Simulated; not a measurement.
# Mn4Ge4Y4, PBE: a self-consistent calculation at fixed positions

Program: an electronic-structure code (development build), plane waves with its own PAW datasets. The cell is strained, with displaced atoms. It was generated, and needn't be a real material.

## Input

Lengths are in Å, energies in eV and positions fractional. Keys for the starting density, mixing and convergence are left out.

```yaml
crystal:
  lattice:
    - [6.826265, -0.061398, 0.029906]
    - [-0.035803, 4.183024, -0.058845]
    - [0.034691, -0.11706, 8.625091]
  atoms:
    - { symbol: Mn, position: [0.16035, 0.238003, 0.044674] }
    - { symbol: Mn, position: [0.352233, 0.749872, 0.542791] }
    - { symbol: Mn, position: [0.647095, 0.236424, 0.464823] }
    - { symbol: Mn, position: [0.841195, 0.732399, 0.960129] }
    - { symbol: Ge, position: [0.285493, 0.245698, 0.375575] }
    - { symbol: Ge, position: [0.236535, 0.733378, 0.871248] }
    - { symbol: Ge, position: [0.769587, 0.269677, 0.133406] }
    - { symbol: Ge, position: [0.712126, 0.766024, 0.638534] }
    - { symbol: "Y", position: [0.041595, 0.222665, 0.684068] }
    - { symbol: "Y", position: [0.476051, 0.739621, 0.188691] }
    - { symbol: "Y", position: [0.537501, 0.292067, 0.827571] }
    - { symbol: "Y", position: [0.96109, 0.738586, 0.326942] }
kpoints:
  mp_grid: { grid: [3, 4, 2], shift: [0.0, 0.0, 0.0] }
magnetization:
  spin_polarized: false
scf:
  occupations: { method: fermi_dirac }
  lower_state_search: "off"
hamiltonian:
  pseudopotentials: { kind: paw }
  xc: pbe
basis:
  ecutwfc: 420
```

## Result

- Free energy: -48171.9807 eV per cell, -4014.3317 eV per atom (its zero depends on the PAW datasets)
- Energy extrapolated to zero smearing: -48171.6318 eV per cell
- Valence electrons: 160
- k-points at the start of the run: 14
- Spin: not polarised

Electrons near each atom are the smooth valence density's integral over a sphere (radii in Å: Mn 1.40, Ge 1.40, Y 1.40). The spheres may overlap, only waves up to 11 Å⁻¹ are summed, and the values aren't ionic charges.

| Atom | Electrons |
|---|---|
| Mn 1 | 14.21 |
| Mn 2 | 14.32 |
| Mn 3 | 14.30 |
| Mn 4 | 14.24 |
| Ge 5 | 13.07 |
| Ge 6 | 13.03 |
| Ge 7 | 13.05 |
| Ge 8 | 13.08 |
| Y 9 | 8.85 |
| Y 10 | 8.90 |
| Y 11 | 8.92 |
| Y 12 | 8.85 |

Long-wave Fourier components of the smooth valence density, as the integral over the cell of the density times exp(-iG·r), in electrons:

| h k l | d, Å | Re | Im |
|---|---|---|---|
| 0 0 1 | 8.622 | -0.30 | 0.66 |
| 1 0 0 | 6.825 | -5.22 | 0.43 |
| 1 0 1 | 5.373 | 21.2 | 0.31 |
| 1 0 -1 | 5.331 | 20.1 | 1.34 |
| 0 0 2 | 4.311 | 21.2 | 0.13 |
| 0 1 0 | 4.181 | -2.20 | 0.29 |
| 0 1 -1 | 3.804 | 14.9 | -0.15 |
| 0 1 1 | 3.722 | -25.4 | 0.52 |
| 1 0 2 | 3.658 | 18.1 | -1.93 |
| 1 0 -2 | 3.632 | -20.0 | -1.54 |
| 1 -1 0 | 3.593 | 2.59 | -0.51 |
| 1 1 0 | 3.538 | -0.11 | -1.81 |
| 2 0 0 | 3.413 | -33.0 | -0.58 |
| 1 -1 1 | 3.350 | 2.84 | -1.01 |

This state isn't known to be the ground state. Spin polarisation was switched off, and a magnetic state may lie much lower.
